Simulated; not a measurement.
# Ni2F12Pt2, PBE +U: a self-consistent calculation at fixed positions

Program: an electronic-structure code (development build), plane waves with its own PAW datasets. The cell matches entry 1536617 of the Crystallography Open Database, at 0.962 times its volume per atom.

## Input

Lengths are in Å, energies in eV and positions fractional. Keys for the starting density, mixing and convergence are left out.

```yaml
crystal:
  lattice:
    - [0.0, 2.80961097, 9.00231598]
    - [4.86638353, 0.0, 0.0]
    - [0.0, -2.80961097, 4.50115799]
  atoms:
    - { symbol: Ni, position: [0.0, 0.5, 0.5] }
    - { symbol: Ni, position: [0.5, 0.0, 0.5] }
    - { symbol: F, position: [0.4345, 0.8075, 0.882] }
    - { symbol: F, position: [0.9345, 0.3075, 0.882] }
    - { symbol: F, position: [0.062, 0.82, 0.627] }
    - { symbol: F, position: [0.562, 0.32, 0.627] }
    - { symbol: F, position: [0.2545, 0.3725, 0.242] }
    - { symbol: F, position: [0.7545, 0.8725, 0.242] }
    - { symbol: F, position: [0.0655, 0.6925, 0.118] }
    - { symbol: F, position: [0.5655, 0.1925, 0.118] }
    - { symbol: F, position: [0.438, 0.68, 0.373] }
    - { symbol: F, position: [0.938, 0.18, 0.373] }
    - { symbol: F, position: [0.2455, 0.1275, 0.758] }
    - { symbol: F, position: [0.7455, 0.6275, 0.758] }
    - { symbol: Pt, position: [0.0, 0.0, 0.0] }
    - { symbol: Pt, position: [0.5, 0.5, 0.0] }
kpoints:
  mp_grid: { grid: [3, 4, 5], shift: [0.0, 0.5, 0.0] }
magnetization:
  spin_polarized: true
scf:
  occupations: { method: gaussian, width: 0.2857 }
hamiltonian:
  pseudopotentials: { kind: paw }
  xc: pbe
  hubbard:
    projectors: all-electron-ortho-atomic
    sites: [{ species: Ni, l: d, u: 5.78, j: 0.85 }]
basis:
  ecutwfc: 420
```

## Result

- Free energy: -46413.9324 eV per cell, -2900.8708 eV per atom (its zero depends on the PAW datasets)
- Energy extrapolated to zero smearing: -46413.9324 eV per cell
- Valence electrons: 156
- k-points at the start of the run: 30
- Spin: collinear
- Total spin moment of the cell: about 4.0 μB

Electrons near each atom are the smooth valence density's integral over a sphere (radii in Å: Ni 1.38, F 0.96, Pt 1.40). The spheres may overlap, only waves up to 11 Å⁻¹ are summed, and the values aren't ionic charges. The spin moments are the program's own, from other spheres that don't overlap.

| Atom | Electrons | Spin moment, μB |
|---|---|---|
| Ni 1 | 18.04 | 1.71 |
| Ni 2 | 18.04 | 1.71 |
| F 3 | 6.80 | 0.03 |
| F 4 | 6.80 | 0.03 |
| F 5 | 6.80 | 0.03 |
| F 6 | 6.80 | 0.03 |
| F 7 | 6.80 | 0.03 |
| F 8 | 6.80 | 0.03 |
| F 9 | 6.80 | 0.03 |
| F 10 | 6.80 | 0.03 |
| F 11 | 6.80 | 0.03 |
| F 12 | 6.80 | 0.03 |
| F 13 | 6.80 | 0.03 |
| F 14 | 6.80 | 0.03 |
| Pt 15 | 18.21 | 0.03 |
| Pt 16 | 18.21 | 0.03 |

Long-wave Fourier components of the smooth valence density, as its integral over the cell times exp(-iG·r), in electrons:

| h k l | d, Å | Re | Im |
|---|---|---|---|
| 2 0 1 | 4.501 | -2.74 | 0.00 |
| 0 0 1 | 4.023 | -1.64 | 0.00 |
| 1 1 0 | 4.023 | -1.63 | 0.00 |
| 1 -1 0 | 4.023 | -1.64 | 0.00 |
| 2 0 0 | 3.575 | 61.9 | 0.00 |
| 1 1 1 | 3.575 | 61.9 | 0.00 |
| 1 -1 1 | 3.575 | 61.9 | 0.00 |
| 2 0 2 | 2.635 | 35.8 | 0.00 |
| 3 1 1 | 2.635 | 35.8 | 0.00 |
| 3 -1 1 | 2.635 | 35.8 | 0.00 |
| 1 1 -1 | 2.433 | 14.1 | 0.00 |
| 1 -1 -1 | 2.433 | 14.1 | 0.00 |
| 0 2 0 | 2.433 | 14.1 | 0.00 |
| 4 0 1 | 2.274 | -8.87 | 0.00 |

This state isn't known to be the ground state.
